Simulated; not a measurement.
# FS, r2SCAN: a self-consistent calculation at fixed positions

Program: an electronic-structure code (development build), plane waves with its own PAW datasets. The cell is a known structure type with other elements put in, at an estimated volume. It was generated, and needn't be a real material.

## Input

Lengths are in Å, energies in eV and positions fractional. Keys for the starting density, mixing and convergence are left out.

```yaml
crystal:
  lattice:
    - [0.0, 2.527077, 2.527077]
    - [2.527077, 0.0, 2.527077]
    - [2.527077, 2.527077, 0.0]
  atoms:
    - { symbol: F, position: [0.5, 0.5, 0.5] }
    - { symbol: S, position: [0.0, 0.0, 0.0] }
kpoints:
  mp_grid: { grid: [6, 6, 6], shift: [0.0, 0.0, 0.0] }
magnetization:
  spin_polarized: false
scf:
  occupations: { method: fermi_dirac }
  lower_state_search: "off"
hamiltonian:
  pseudopotentials: { kind: paw }
  xc: r2scan
basis:
  ecutwfc: 500
```

## Result

- Free energy: -1710.7861 eV per cell, -855.3931 eV per atom (its zero depends on the PAW datasets)
- Energy extrapolated to zero smearing: -1710.7189 eV per cell
- Valence electrons: 13
- k-points at the start of the run: 16
- Spin: not polarised

Electrons near each atom are the smooth valence density's integral over a sphere (radii in Å: F 0.96, S 1.32). The spheres may overlap, only waves up to 11 Å⁻¹ are summed, and the values aren't ionic charges.

| Atom | Electrons |
|---|---|
| F 1 | 6.51 |
| S 2 | 4.62 |

Long-wave Fourier components of the smooth valence density, as its integral over the cell times exp(-iG·r), in electrons:

| h k l | d, Å | Re | Im |
|---|---|---|---|
| 0 1 0 | 2.918 | -3.02 | 0.00 |
| 1 0 0 | 2.918 | -3.02 | 0.00 |
| 1 1 1 | 2.918 | -3.02 | 0.00 |
| 0 0 1 | 2.918 | -3.02 | 0.00 |
| 0 1 1 | 2.527 | 6.54 | 0.00 |
| 1 0 1 | 2.527 | 6.54 | 0.00 |
| 1 1 0 | 2.527 | 6.54 | 0.00 |
| 1 2 1 | 1.787 | 3.84 | 0.00 |
| 2 1 1 | 1.787 | 3.84 | 0.00 |
| 0 1 -1 | 1.787 | 3.84 | 0.00 |
| 1 0 -1 | 1.787 | 3.84 | 0.00 |
| 1 1 2 | 1.787 | 3.84 | 0.00 |
| 1 -1 0 | 1.787 | 3.84 | 0.00 |
| 1 2 2 | 1.524 | -2.62 | 0.00 |

This state isn't known to be the ground state.
